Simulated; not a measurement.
# Rh3Nb, a composed functional: a self-consistent calculation at fixed positions

Program: an electronic-structure code (development build), plane waves with its own PAW datasets. The cell is disordered. It was generated, and needn't be a real material.

## Input

Lengths are in Å, energies in eV and positions fractional. Keys for the starting density, mixing and convergence are left out.

```yaml
crystal:
  lattice:
    - [3.689983, -1.394113, 0.615474]
    - [-0.664668, 4.105612, 0.55334]
    - [-0.259392, 0.035048, 4.316598]
  atoms:
    - { symbol: Rh, position: [0.506708, 0.574038, 0.528965] }
    - { symbol: Rh, position: [0.810233, 0.188919, 0.617145] }
    - { symbol: Rh, position: [0.234318, 0.286948, 0.11344] }
    - { symbol: Nb, position: [0.965913, 0.70405, 0.918909] }
kpoints:
  mp_grid: { grid: [5, 5, 4], shift: [0.5, 0.0, 0.0] }
magnetization:
  spin_polarized: false
scf:
  occupations: { method: cold, width: 0.0143 }
  lower_state_search: "off"
hamiltonian:
  pseudopotentials: { kind: paw }
  xc: { exchange: { rpw86: 0.41, b88: 0.59 }, correlation: pbe }
basis:
  ecutwfc: 420
```

## Result

- Free energy: -23868.7614 eV per cell, -5967.1904 eV per atom (its zero depends on the PAW datasets)
- Energy extrapolated to zero smearing: -23868.7614 eV per cell
- Valence electrons: 64
- k-points at the start of the run: 51
- Spin: not polarised

Electrons near each atom are the smooth valence density's integral over a sphere (radii in Å: Rh 1.40, Nb 1.40). The spheres may overlap, only waves up to 11 Å⁻¹ are summed, and the values aren't ionic charges.

| Atom | Electrons |
|---|---|
| Rh 1 | 16.85 |
| Rh 2 | 16.77 |
| Rh 3 | 16.75 |
| Nb 4 | 11.62 |

Long-wave Fourier components of the smooth valence density, as its integral over the cell times exp(-iG·r), in electrons:

| h k l | d, Å | Re | Im |
|---|---|---|---|
| 0 0 1 | 4.199 | -4.89 | 7.06 |
| 0 1 0 | 3.617 | -11.5 | -10.0 |
| 1 -1 0 | 3.501 | 13.0 | 9.27 |
| 1 0 0 | 3.465 | 1.29 | 1.43 |
| 0 1 1 | 3.099 | -1.37 | 2.03 |
| 1 0 1 | 2.962 | -0.34 | -11.2 |
| 1 -1 -1 | 2.719 | 3.39 | -2.38 |
| 1 -1 1 | 2.660 | 2.74 | -20.6 |
| 0 1 -1 | 2.483 | 5.80 | -1.27 |
| 1 0 -1 | 2.454 | 23.1 | -14.6 |
| 0 0 2 | 2.099 | 10.6 | -13.3 |
| 1 -2 0 | 2.073 | -18.3 | -1.02 |
| 1 1 0 | 2.050 | 4.23 | 0.98 |
| 1 1 1 | 2.043 | -18.2 | 16.2 |

This state isn't known to be the ground state.
